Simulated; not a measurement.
# AgBiS2, PBE0: a self-consistent calculation at fixed positions

Program: an electronic-structure code (development build), plane waves with its own PAW datasets. The cell is a known structure type with other elements put in, then strained and with its atoms displaced. It was generated, and needn't be a real material.

## Input

Lengths are in Å, energies in eV and positions fractional. Keys for the starting density, mixing and convergence are left out.

```yaml
crystal:
  lattice:
    - [1.180038, -3.700146, -0.039231]
    - [-0.084519, 1.9672, -3.269957]
    - [5.565453, 3.711306, 0.213351]
  atoms:
    - { symbol: Ag, position: [0.913177, 0.956778, 0.976441] }
    - { symbol: Bi, position: [0.431099, 0.499632, 0.491556] }
    - { symbol: S, position: [0.248327, 0.706459, 0.77699] }
    - { symbol: S, position: [0.738823, 0.289203, 0.207293] }
kpoints:
  mp_grid: { grid: [3, 3, 2], shift: [0, 0, 0] }
magnetization:
  spin_polarized: false
scf:
  occupations: { method: gaussian, width: 0.1837 }
hamiltonian:
  pseudopotentials: { kind: paw }
  xc: pbe0
basis:
  ecutwfc: 420
```

## Result

The hybrid ran on the mesh above. Its free energy and density were then corrected to a 5×5×3 mesh, by adding the change that a PBE run showed between the two meshes.

- Free energy: -21796.1447 eV per cell, -5449.0362 eV per atom (its zero depends on the PAW datasets)
- Valence electrons: 46
- k-points at the start of the run: 10
- Spin: not polarised

Electrons near each atom are the smooth valence density's integral over a sphere (radii in Å: Ag 1.40, Bi 1.40, S 1.32). The spheres may overlap, only waves up to 11 Å⁻¹ are summed, and the values aren't ionic charges.

| Atom | Electrons |
|---|---|
| Ag 1 | 18.17 |
| Bi 2 | 12.63 |
| S 3 | 5.42 |
| S 4 | 5.33 |

Long-wave Fourier components of the smooth valence density, as the integral over the cell of the density times exp(-iG·r), in electrons:

| h k l | d, Å | Re | Im |
|---|---|---|---|
| 0 0 1 | 6.382 | 6.62 | 1.97 |
| 1 0 0 | 3.328 | 3.55 | 3.45 |
| 0 1 0 | 3.303 | 2.82 | 3.59 |
| 1 -1 -1 | 3.252 | 5.82 | -1.39 |
| 1 0 -1 | 3.207 | 14.2 | 8.29 |
| 0 0 2 | 3.191 | 15.6 | 4.21 |
| 1 -1 0 | 3.170 | 14.6 | 6.87 |
| 0 1 1 | 3.096 | 14.4 | 5.39 |
| 0 1 -1 | 2.794 | 23.3 | 0.97 |
| 1 0 1 | 2.747 | 19.7 | 11.3 |
| 1 -1 -2 | 2.686 | 22.3 | 1.61 |
| 1 0 -2 | 2.555 | 3.21 | 0.79 |
| 1 -1 1 | 2.552 | 2.63 | 1.43 |
| 0 1 2 | 2.454 | 2.38 | 5.04 |

This state isn't known to be the ground state.
